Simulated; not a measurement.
# Fe12P6, PBE: a self-consistent calculation at fixed positions

Program: an electronic-structure code (development build), plane waves with its own PAW datasets. The cell is strained, with displaced atoms. It was generated, and needn't be a real material.

## Input

Lengths are in Å, energies in eV and positions fractional. Keys for the starting density, mixing and convergence are left out.

```yaml
crystal:
  lattice:
    - [5.872005, -0.051163, -0.045266]
    - [-3.006986, 5.137723, 3.470096]
    - [2.953636, -5.090173, 3.354951]
  atoms:
    - { symbol: Fe, position: [0.256255, 0.003938, 0.010133] }
    - { symbol: Fe, position: [0.237142, 0.502172, 0.51412] }
    - { symbol: Fe, position: [0.75816, 0.863304, 0.142475] }
    - { symbol: Fe, position: [0.784991, 0.387508, 0.615454] }
    - { symbol: Fe, position: [0.018742, 0.633845, 0.364265] }
    - { symbol: Fe, position: [0.979799, 0.129479, 0.887133] }
    - { symbol: Fe, position: [0.59938, 0.236772, 0.246459] }
    - { symbol: Fe, position: [0.588026, 0.742281, 0.742832] }
    - { symbol: Fe, position: [0.387638, 0.473076, 0.060913] }
    - { symbol: Fe, position: [0.406698, 0.94933, 0.539854] }
    - { symbol: Fe, position: [0.024235, 0.037955, 0.441704] }
    - { symbol: Fe, position: [0.99821, 0.565234, 0.972165] }
    - { symbol: P, position: [0.354647, 0.837176, 0.153695] }
    - { symbol: P, position: [0.318927, 0.32642, 0.652983] }
    - { symbol: P, position: [0.646906, 0.672867, 0.325996] }
    - { symbol: P, position: [0.661153, 0.176788, 0.845363] }
    - { symbol: P, position: [0.001403, 0.241816, 0.242654] }
    - { symbol: P, position: [0.002702, 0.743083, 0.761173] }
kpoints:
  mp_grid: { grid: [4, 3, 3], shift: [0.0, 0.0, 0.0] }
magnetization:
  spin_polarized: false
scf:
  occupations: { method: fermi_dirac, width: 0.0278 }
  lower_state_search: "off"
hamiltonian:
  pseudopotentials: { kind: paw }
  xc: pbe
basis:
  ecutwfc: 420
```

## Result

- Free energy: -58304.3067 eV per cell, -3239.1281 eV per atom (its zero depends on the PAW datasets)
- Energy extrapolated to zero smearing: -58304.2672 eV per cell
- Valence electrons: 222
- k-points at the start of the run: 19
- Spin: not polarised

Electrons near each atom are the smooth valence density's integral over a sphere (radii in Å: Fe 1.40, P 1.39). The spheres may overlap, only waves up to 11 Å⁻¹ are summed, and the values aren't ionic charges.

| Atom | Electrons |
|---|---|
| Fe 1 | 16.63 |
| Fe 2 | 16.71 |
| Fe 3 | 16.87 |
| Fe 4 | 16.50 |
| Fe 5 | 16.33 |
| Fe 6 | 16.42 |
| Fe 7 | 16.01 |
| Fe 8 | 15.84 |
| Fe 9 | 16.03 |
| Fe 10 | 15.92 |
| Fe 11 | 16.00 |
| Fe 12 | 16.09 |
| P 13 | 5.44 |
| P 14 | 5.16 |
| P 15 | 5.56 |
| P 16 | 5.15 |
| P 17 | 5.70 |
| P 18 | 5.67 |

Long-wave Fourier components of the smooth valence density, as its integral over the cell times exp(-iG·r), in electrons:

| h k l | d, Å | Re | Im |
|---|---|---|---|
| 0 1 0 | 5.704 | -0.32 | 5.98 |
| 0 0 1 | 5.632 | 0.36 | -7.54 |
| 1 -1 1 | 5.123 | 6.81 | -0.81 |
| 0 1 -1 | 5.087 | 7.66 | 3.88 |
| 1 0 0 | 5.048 | 14.0 | -3.72 |
| 1 -1 0 | 4.485 | -5.27 | 2.69 |
| 1 0 1 | 4.417 | -0.84 | 1.54 |
| 0 1 1 | 3.412 | 5.31 | -3.60 |
| 1 -2 1 | 3.402 | -9.69 | -2.59 |
| 1 -1 2 | 3.342 | -1.95 | -2.69 |
| 1 1 0 | 3.329 | -1.91 | -0.92 |
| 1 0 -1 | 3.328 | 1.51 | 3.06 |
| 0 2 -1 | 3.054 | -1.45 | -8.55 |
| 0 1 -2 | 3.021 | -2.59 | -10.3 |

This state isn't known to be the ground state.
